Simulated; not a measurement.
# Bi2Na6, PBE with spin-orbit coupling: a self-consistent calculation at fixed positions

Program: an electronic-structure code (development build), plane waves with its own PAW datasets. The cell is strained, with displaced atoms. It was generated, and needn't be a real material.

## Input

Lengths are in Å, energies in eV and positions fractional. Keys for the starting density, mixing and convergence are left out.

```yaml
crystal:
  lattice:
    - [5.417247, -0.151296, -0.065148]
    - [-2.83965, 5.019267, -0.087737]
    - [-0.115455, -0.246199, 10.100344]
  atoms:
    - { symbol: Bi, position: [0.320264, 0.624937, 0.249565] }
    - { symbol: Bi, position: [0.617322, 0.362087, 0.72454] }
    - { symbol: Na, position: [0.953159, 0.979878, 0.217381] }
    - { symbol: Na, position: [0.970868, 0.940907, 0.732878] }
    - { symbol: Na, position: [0.361979, 0.707644, 0.580767] }
    - { symbol: Na, position: [0.651824, 0.331036, 0.083397] }
    - { symbol: Na, position: [0.296971, 0.652187, 0.884697] }
    - { symbol: Na, position: [0.684487, 0.339391, 0.417172] }
kpoints:
  mp_grid: { grid: [4, 4, 2], shift: [0.0, 0.5, 0.0] }
magnetization:
  noncollinear: true
  spin_orbit: true
scf:
  occupations: { method: fermi_dirac, width: 0.0179 }
hamiltonian:
  pseudopotentials: { kind: paw_fr }
  xc: pbe
basis:
  ecutwfc: 420
```

## Result

- Free energy: -33798.0205 eV per cell, -4224.7526 eV per atom (its zero depends on the PAW datasets)
- Energy extrapolated to zero smearing: -33798.0205 eV per cell
- Valence electrons: 84
- k-points at the start of the run: 16
- Spin: spinor wavefunctions, with every site's spin moment under 0.01 μB

Electrons near each atom are the smooth valence density's integral over a sphere (radii in Å: Bi 1.40, Na 1.40). The spheres may overlap, only waves up to 11 Å⁻¹ are summed, and the values aren't ionic charges.

| Atom | Electrons |
|---|---|
| Bi 1 | 12.93 |
| Bi 2 | 12.96 |
| Na 3 | 8.27 |
| Na 4 | 8.31 |
| Na 5 | 8.23 |
| Na 6 | 8.20 |
| Na 7 | 8.20 |
| Na 8 | 8.22 |

Long-wave Fourier components of the smooth valence density, as its integral over the cell times exp(-iG·r), in electrons:

| h k l | d, Å | Re | Im |
|---|---|---|---|
| 0 0 1 | 10.089 | -2.50 | 1.23 |
| 0 0 2 | 5.045 | -25.1 | -7.50 |
| 0 1 0 | 4.934 | -15.5 | 3.60 |
| 1 -1 0 | 4.858 | -5.89 | -1.74 |
| 1 0 0 | 4.637 | -13.1 | 1.06 |
| 0 1 -1 | 4.521 | 0.27 | -1.01 |
| 1 -1 1 | 4.380 | 12.3 | 2.76 |
| 1 -1 -1 | 4.375 | -8.49 | -1.29 |
| 0 1 1 | 4.348 | 0.79 | -0.28 |
| 1 0 -1 | 4.287 | 5.60 | 1.21 |
| 1 0 1 | 4.143 | 1.36 | -4.94 |
| 0 1 -2 | 3.618 | -4.06 | -0.01 |
| 1 -1 2 | 3.502 | -19.6 | -7.90 |
| 1 -1 -2 | 3.497 | -12.1 | 3.72 |

This state isn't known to be the ground state.
